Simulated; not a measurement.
# Tl, PBE: a self-consistent calculation at fixed positions

Program: an electronic-structure code (development build), plane waves with its own PAW datasets. The system is an isolated atom, molecule or cluster in a periodic box.

## Input

Lengths are in Å, energies in eV and positions fractional. Keys for the starting density, mixing and convergence are left out.

```yaml
crystal:
  lattice:
    - [6.695034, 0.0, 0.0]
    - [0.0, 6.265586, 0.0]
    - [0.0, 0.0, 8.327816]
  atoms:
    - { symbol: Tl, position: [0.966911, 0.210942, 0.434852] }
kpoints:
  mp_grid: { grid: [1, 1, 1], shift: [0.0, 0.0, 0.0] }
magnetization:
  spin_polarized: false
scf:
  occupations: { method: fermi_dirac }
  lower_state_search: "off"
hamiltonian:
  pseudopotentials: { kind: paw }
  xc: pbe
basis:
  ecutwfc: 420
```

## Result

- Free energy: -11442.1318 eV per cell, -11442.1318 eV per atom (its zero depends on the PAW datasets)
- Energy extrapolated to zero smearing: -11442.0233 eV per cell
- Valence electrons: 13
- k-points at the start of the run: 1
- Spin: not polarised

Electrons near each atom are the smooth valence density's integral over a sphere (radii in Å: Tl 1.40). The spheres may overlap, only waves up to 11 Å⁻¹ are summed, and the values aren't ionic charges.

| Atom | Electrons |
|---|---|
| Tl 1 | 11.13 |

Long-wave Fourier components of the smooth valence density, as its integral over the cell times exp(-iG·r), in electrons:

| h k l | d, Å | Re | Im |
|---|---|---|---|
| 0 0 1 | 8.328 | -10.6 | -4.62 |
| 1 0 0 | 6.695 | 11.0 | 2.31 |
| 0 1 0 | 6.266 | 2.68 | -10.7 |
| 1 0 1 | 5.218 | -8.30 | -5.88 |
| 1 0 -1 | 5.218 | -9.96 | 2.03 |
| 0 1 1 | 5.007 | -6.11 | 7.96 |
| 0 1 -1 | 5.007 | 1.64 | 9.89 |
| 1 1 0 | 4.575 | 4.24 | -8.71 |
| 1 -1 0 | 4.575 | 0.36 | 9.68 |
| 0 0 2 | 4.164 | 5.99 | 6.41 |
| 1 1 1 | 4.010 | -6.75 | 5.78 |
| 1 1 -1 | 4.010 | -0.39 | 8.88 |
| 1 -1 1 | 4.010 | 3.23 | -8.28 |
| 1 -1 -1 | 4.010 | -3.84 | -8.02 |

This state isn't known to be the ground state.
